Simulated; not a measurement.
# Cu2TmGe2, r2SCAN: a self-consistent calculation at fixed positions

Program: an electronic-structure code (development build), plane waves with its own PAW datasets. The cell is a slab in vacuum. It was generated, and needn't be a real material.

## Input

Lengths are in Å, energies in eV and positions fractional. Keys for the starting density, mixing and convergence are left out.

```yaml
crystal:
  lattice:
    - [4.038606, 0.0, 0.0]
    - [2.031024, 5.613518, 0.0]
    - [0.0, 0.0, 11.049043]
  atoms:
    - { symbol: Cu, position: [0.338109, 0.313131, 0.079636] }
    - { symbol: Cu, position: [0.548482, 0.892646, 0.164249] }
    - { symbol: Tm, position: [0.888998, 0.246268, 0.294471] }
    - { symbol: Ge, position: [0.197828, 0.656017, 0.222452] }
    - { symbol: Ge, position: [0.759612, 0.528092, 0.042303] }
kpoints:
  mp_grid: { grid: [5, 3, 1], shift: [0.0, 0.5, 0.0] }
magnetization:
  spin_polarized: false
scf:
  occupations: { method: fermi_dirac }
  lower_state_search: standard
hamiltonian:
  pseudopotentials: { kind: paw }
  xc: r2scan
basis:
  ecutwfc: 500
```

## Result

- Free energy: -34788.1909 eV per cell, -6957.6382 eV per atom (its zero depends on the PAW datasets)
- Energy extrapolated to zero smearing: -34787.9991 eV per cell
- Valence electrons: 89
- k-points at the start of the run: 8
- Spin: not polarised

Electrons near each atom are the smooth valence density's integral over a sphere (radii in Å: Cu 1.40, Tm 1.40, Ge 1.40). The spheres may overlap, only waves up to 11 Å⁻¹ are summed, and the values aren't ionic charges.

| Atom | Electrons |
|---|---|
| Cu 1 | 18.60 |
| Cu 2 | 18.55 |
| Tm 3 | 20.79 |
| Ge 4 | 12.89 |
| Ge 5 | 12.87 |

Long-wave Fourier components of the smooth valence density, as the integral over the cell of the density times exp(-iG·r), in electrons:

| h k l | d, Å | Re | Im |
|---|---|---|---|
| 0 0 1 | 11.049 | 35.3 | -63.0 |
| 0 1 0 | 5.614 | -11.7 | -12.6 |
| 0 0 2 | 5.524 | -17.0 | -29.8 |
| 0 1 1 | 5.005 | -18.2 | 1.59 |
| 0 1 -1 | 5.005 | -4.75 | -0.36 |
| 0 1 2 | 3.938 | -3.45 | -2.44 |
| 0 1 -2 | 3.938 | -23.0 | -6.22 |
| 1 1 0 | 3.803 | -8.41 | -7.93 |
| 1 0 0 | 3.798 | -5.89 | 3.01 |
| 0 0 3 | 3.683 | 0.52 | -2.87 |
| 1 1 1 | 3.596 | -25.4 | 3.48 |
| 1 1 -1 | 3.596 | -14.3 | 2.96 |
| 1 0 1 | 3.591 | -16.1 | -3.20 |
| 1 0 -1 | 3.591 | -18.3 | -4.29 |

This state isn't known to be the ground state. Spin polarisation was switched off, and a magnetic state may lie much lower.
